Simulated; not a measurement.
# N4O8Na4, PBE: a self-consistent calculation at fixed positions

Program: an electronic-structure code (development build), plane waves with its own PAW datasets. The cell is a slab in vacuum. It was generated, and needn't be a real material.

## Input

Lengths are in Å, energies in eV and positions fractional. Keys for the starting density, mixing and convergence are left out.

```yaml
crystal:
  lattice:
    - [3.622654, 0.0, 0.0]
    - [1.837771, -8.472129, 0.0]
    - [0.0, 0.0, 17.534574]
  atoms:
    - { symbol: "N", position: [0.004591, 0.08679, 0.040883] }
    - { symbol: "N", position: [0.342113, 0.47646, 0.13524] }
    - { symbol: "N", position: [0.637299, 0.894019, 0.235475] }
    - { symbol: "N", position: [0.948392, 0.279831, 0.339142] }
    - { symbol: O, position: [0.301219, 0.577425, 0.081404] }
    - { symbol: O, position: [0.565168, 0.975191, 0.177367] }
    - { symbol: O, position: [0.837202, 0.394996, 0.283828] }
    - { symbol: O, position: [0.157881, 0.781935, 0.390847] }
    - { symbol: O, position: [0.090747, 0.93146, 0.017172] }
    - { symbol: O, position: [0.395107, 0.336628, 0.121294] }
    - { symbol: O, position: [0.66906, 0.740518, 0.222194] }
    - { symbol: O, position: [0.97738, 0.148573, 0.320892] }
    - { symbol: Na, position: [0.682393, 0.774777, 0.075907] }
    - { symbol: Na, position: [0.952977, 0.171781, 0.177359] }
    - { symbol: Na, position: [0.256533, 0.587763, 0.276441] }
    - { symbol: Na, position: [0.553742, 0.994969, 0.381297] }
kpoints:
  mp_grid: { grid: [5, 2, 1], shift: [0.5, 0.5, 0.0] }
magnetization:
  spin_polarized: false
scf:
  occupations: { method: fermi_dirac }
  lower_state_search: "off"
hamiltonian:
  pseudopotentials: { kind: paw }
  xc: pbe
basis:
  ecutwfc: 420
```

## Result

- Free energy: -12008.1543 eV per cell, -750.5096 eV per atom (its zero depends on the PAW datasets)
- Energy extrapolated to zero smearing: -12007.9068 eV per cell
- Valence electrons: 104
- k-points at the start of the run: 5
- Spin: not polarised

Electrons near each atom are the smooth valence density's integral over a sphere (radii in Å: N 1.02, O 0.95, Na 1.40). The spheres may overlap, only waves up to 11 Å⁻¹ are summed, and the values aren't ionic charges.

| Atom | Electrons |
|---|---|
| N 1 | 4.67 |
| N 2 | 6.07 |
| N 3 | 5.81 |
| N 4 | 5.95 |
| O 5 | 5.90 |
| O 6 | 6.01 |
| O 7 | 5.73 |
| O 8 | 5.27 |
| O 9 | 5.61 |
| O 10 | 6.02 |
| O 11 | 5.82 |
| O 12 | 6.16 |
| Na 13 | 8.26 |
| Na 14 | 8.28 |
| Na 15 | 8.27 |
| Na 16 | 8.20 |

Long-wave Fourier components of the smooth valence density, as its integral over the cell times exp(-iG·r), in electrons:

| h k l | d, Å | Re | Im |
|---|---|---|---|
| 0 0 1 | 17.535 | 20.2 | -74.6 |
| 0 0 2 | 8.767 | -18.6 | -11.8 |
| 0 1 0 | 8.472 | 11.0 | 5.25 |
| 0 1 1 | 7.628 | -0.44 | 0.41 |
| 0 1 -1 | 7.628 | -1.02 | 6.96 |
| 0 1 2 | 6.092 | 9.37 | 13.3 |
| 0 1 -2 | 6.092 | 5.87 | 0.47 |
| 0 0 3 | 5.845 | 9.74 | -12.1 |
| 0 1 3 | 4.811 | 9.00 | -4.80 |
| 0 1 -3 | 4.811 | 0.64 | 8.97 |
| 0 0 4 | 4.384 | -9.11 | -13.2 |
| 0 2 0 | 4.236 | 0.93 | 0.00 |
| 0 2 1 | 4.118 | -0.45 | 1.38 |
| 0 2 -1 | 4.118 | 3.30 | -0.83 |

This state isn't known to be the ground state.
